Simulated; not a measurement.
# BScPt3, a composed functional: a self-consistent calculation at fixed positions

Program: an electronic-structure code (development build), plane waves with its own PAW datasets. The cell is a known structure type with other elements put in, then strained and with its atoms displaced. It was generated, and needn't be a real material.

## Input

Lengths are in Å, energies in eV and positions fractional. Keys for the starting density, mixing and convergence are left out.

```yaml
crystal:
  lattice:
    - [3.981971, 0.045551, 0.001653]
    - [0.045551, 3.975582, -0.045919]
    - [0.001653, -0.045919, 4.009152]
  atoms:
    - { symbol: B, position: [0.484943, 0.461834, 0.519975] }
    - { symbol: Sc, position: [0.977993, 0.016936, 0.969967] }
    - { symbol: Pt, position: [0.020369, 0.491646, 0.523435] }
    - { symbol: Pt, position: [0.472675, 0.994681, 0.515982] }
    - { symbol: Pt, position: [0.469497, 0.499291, 0.012427] }
kpoints:
  mp_grid: { grid: [5, 5, 5], shift: [0.0, 0.5, 0.5] }
magnetization:
  spin_polarized: false
scf:
  occupations: { method: fermi_dirac }
  lower_state_search: "off"
hamiltonian:
  pseudopotentials: { kind: paw }
  xc: { exchange: pbe, correlation: lda }
basis:
  ecutwfc: 420
```

## Result

- Free energy: -40159.6478 eV per cell, -8031.9296 eV per atom (its zero depends on the PAW datasets)
- Energy extrapolated to zero smearing: -40159.5945 eV per cell
- Valence electrons: 68
- k-points at the start of the run: 63
- Spin: not polarised

Electrons near each atom are the smooth valence density's integral over a sphere (radii in Å: B 1.15, Sc 1.40, Pt 1.40). The spheres may overlap, only waves up to 11 Å⁻¹ are summed, and the values aren't ionic charges.

| Atom | Electrons |
|---|---|
| B 1 | 4.54 |
| Sc 2 | 9.89 |
| Pt 3 | 17.75 |
| Pt 4 | 17.72 |
| Pt 5 | 17.65 |

Long-wave Fourier components of the smooth valence density, as its integral over the cell times exp(-iG·r), in electrons:

| h k l | d, Å | Re | Im |
|---|---|---|---|
| 0 0 1 | 4.008 | -7.51 | 4.02 |
| 1 0 0 | 3.981 | -7.26 | -5.67 |
| 0 1 0 | 3.974 | -7.51 | -1.64 |
| 0 1 -1 | 2.855 | -3.49 | -1.47 |
| 1 1 0 | 2.845 | -3.06 | 1.35 |
| 1 0 1 | 2.826 | -2.90 | 4.30 |
| 1 0 -1 | 2.823 | -3.06 | -0.22 |
| 0 1 1 | 2.790 | -3.03 | 1.16 |
| 1 -1 0 | 2.781 | -3.09 | 3.55 |
| 1 1 -1 | 2.337 | 27.9 | 4.00 |
| 1 1 1 | 2.303 | 27.6 | 0.82 |
| 1 -1 1 | 2.303 | 27.1 | 0.87 |
| 1 -1 -1 | 2.267 | 26.9 | 3.92 |
| 0 0 2 | 2.004 | 23.1 | -2.79 |

This state isn't known to be the ground state.
